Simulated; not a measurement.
# La2NiO4, r2SCAN: a self-consistent calculation at fixed positions

Program: an electronic-structure code (development build), plane waves with its own PAW datasets. The cell matches entry 1533571 of the Crystallography Open Database, at 0.967 times its volume per atom.

## Input

Lengths are in Å, energies in eV and positions fractional. Keys for the starting density, mixing and convergence are left out.

```yaml
crystal:
  lattice:
    - [-1.92039831, 1.92039831, 6.30503505]
    - [1.92039831, -1.92039831, 6.30503505]
    - [1.92039831, 1.92039831, -6.30503505]
  atoms:
    - { symbol: La, position: [0.3618, 0.3618, 0.0] }
    - { symbol: La, position: [0.6382, 0.6382, 0.0] }
    - { symbol: Ni, position: [0.0, 0.0, 0.0] }
    - { symbol: O, position: [0.5, 0.0, 0.5] }
    - { symbol: O, position: [0.0, 0.5, 0.5] }
    - { symbol: O, position: [0.175, 0.175, 0.0] }
    - { symbol: O, position: [0.825, 0.825, 0.0] }
kpoints:
  mp_grid: { grid: [5, 5, 7], shift: [0.5, 0.5, 0.5] }
magnetization:
  spin_polarized: true
scf:
  occupations: { method: fermi_dirac }
hamiltonian:
  pseudopotentials: { kind: paw }
  xc: r2scan
basis:
  ecutwfc: 500
```

## Result

- Free energy: -20659.0972 eV per cell, -2951.2996 eV per atom (its zero depends on the PAW datasets)
- Energy extrapolated to zero smearing: -20659.0894 eV per cell
- Valence electrons: 64
- k-points at the start of the run: 54
- Spin: collinear
- Total spin moment of the cell: about 1.9 μB

Electrons near each atom are the smooth valence density's integral over a sphere (radii in Å: La 1.40, Ni 1.38, O 0.95). The spheres may overlap, only waves up to 11 Å⁻¹ are summed, and the values aren't ionic charges. The spin moments are the program's own, from other spheres that don't overlap.

| Atom | Electrons | Spin moment, μB |
|---|---|---|
| La 1 | 8.21 | 0.00 |
| La 2 | 8.21 | 0.00 |
| Ni 3 | 18.30 | 1.57 |
| O 4 | 5.80 | 0.09 |
| O 5 | 5.80 | 0.09 |
| O 6 | 5.67 | 0.07 |
| O 7 | 5.67 | 0.07 |

Long-wave Fourier components of the smooth valence density, as its integral over the cell times exp(-iG·r), in electrons:

| h k l | d, Å | Re | Im |
|---|---|---|---|
| 1 1 -1 | 6.305 | 18.6 | 0.00 |
| 0 1 -1 | 3.674 | 12.3 | 0.00 |
| 0 1 0 | 3.674 | 12.3 | 0.00 |
| 1 0 0 | 3.674 | 12.3 | 0.00 |
| 1 0 -1 | 3.674 | 12.3 | 0.00 |
| 2 2 -2 | 3.152 | 12.1 | 0.00 |
| 1 2 -2 | 2.835 | 10.7 | 0.00 |
| 1 2 -1 | 2.835 | 10.7 | 0.00 |
| 2 1 -1 | 2.835 | 10.7 | 0.00 |
| 2 1 -2 | 2.835 | 10.7 | 0.00 |
| 0 0 1 | 2.716 | 19.6 | 0.00 |
| 1 -1 0 | 2.716 | 19.6 | 0.00 |
| 0 2 -1 | 2.494 | -1.32 | 0.00 |
| 1 1 0 | 2.494 | -1.32 | 0.00 |

This state isn't known to be the ground state.
